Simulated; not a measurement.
# IrDy3N, a composed functional: a self-consistent calculation at fixed positions

Program: an electronic-structure code (development build), plane waves with its own PAW datasets. The cell is a known structure type with other elements put in, at an estimated volume. It was generated, and needn't be a real material.

## Input

Lengths are in Å, energies in eV and positions fractional. Keys for the starting density, mixing and convergence are left out.

```yaml
crystal:
  lattice:
    - [4.602395, 0.0, 0.0]
    - [0.0, 4.602395, 0.0]
    - [0.0, 0.0, 4.602395]
  atoms:
    - { symbol: Ir, position: [0.0, 0.0, 0.0] }
    - { symbol: Dy, position: [0.0, 0.5, 0.5] }
    - { symbol: Dy, position: [0.5, 0.0, 0.5] }
    - { symbol: Dy, position: [0.5, 0.5, 0.0] }
    - { symbol: "N", position: [0.5, 0.5, 0.5] }
kpoints:
  mp_grid: { grid: [2, 2, 2], shift: [0, 0, 0] }
magnetization:
  spin_polarized: false
scf:
  occupations: { method: methfessel_paxton, width: 0.0189 }
hamiltonian:
  pseudopotentials: { kind: paw }
  xc: { exchange: pbesol, correlation: pbesol, exx: { coeff: 0.061 } }
basis:
  ecutwfc: 420
```

## Result

The hybrid ran on the mesh above. Its free energy and density were then corrected to a 4×4×4 mesh, by adding the change that a PBEsol run showed between the two meshes.

- Free energy: -43686.0957 eV per cell, -8737.2191 eV per atom (its zero depends on the PAW datasets)
- Valence electrons: 82
- Spin: not polarised

Electrons near each atom are the smooth valence density's integral over a sphere (radii in Å: Ir 1.40, Dy 1.40, N 1.02). The spheres may overlap, only waves up to 11 Å⁻¹ are summed, and the values aren't ionic charges.

| Atom | Electrons |
|---|---|
| Ir 1 | 15.78 |
| Dy 2 | 18.05 |
| Dy 3 | 18.05 |
| Dy 4 | 18.05 |
| N 5 | 5.01 |

Long-wave Fourier components of the smooth valence density, as its integral over the cell times exp(-iG·r), in electrons:

| h k l | d, Å | Re | Im |
|---|---|---|---|
| 0 0 1 | 4.602 | -6.80 | 0.00 |
| 0 1 0 | 4.602 | -6.80 | 0.00 |
| 1 0 0 | 4.602 | -6.80 | 0.00 |
| 0 1 1 | 3.254 | 1.13 | 0.00 |
| 0 1 -1 | 3.254 | 1.12 | 0.00 |
| 1 0 1 | 3.254 | 1.12 | 0.00 |
| 1 0 -1 | 3.254 | 1.13 | 0.00 |
| 1 1 0 | 3.254 | 1.13 | 0.00 |
| 1 -1 0 | 3.254 | 1.12 | 0.00 |
| 1 1 1 | 2.657 | 40.0 | 0.00 |
| 1 1 -1 | 2.657 | 40.0 | 0.00 |
| 1 -1 1 | 2.657 | 40.1 | 0.00 |
| 1 -1 -1 | 2.657 | 40.0 | 0.00 |
| 0 0 2 | 2.301 | 40.1 | 0.00 |

This state isn't known to be the ground state.
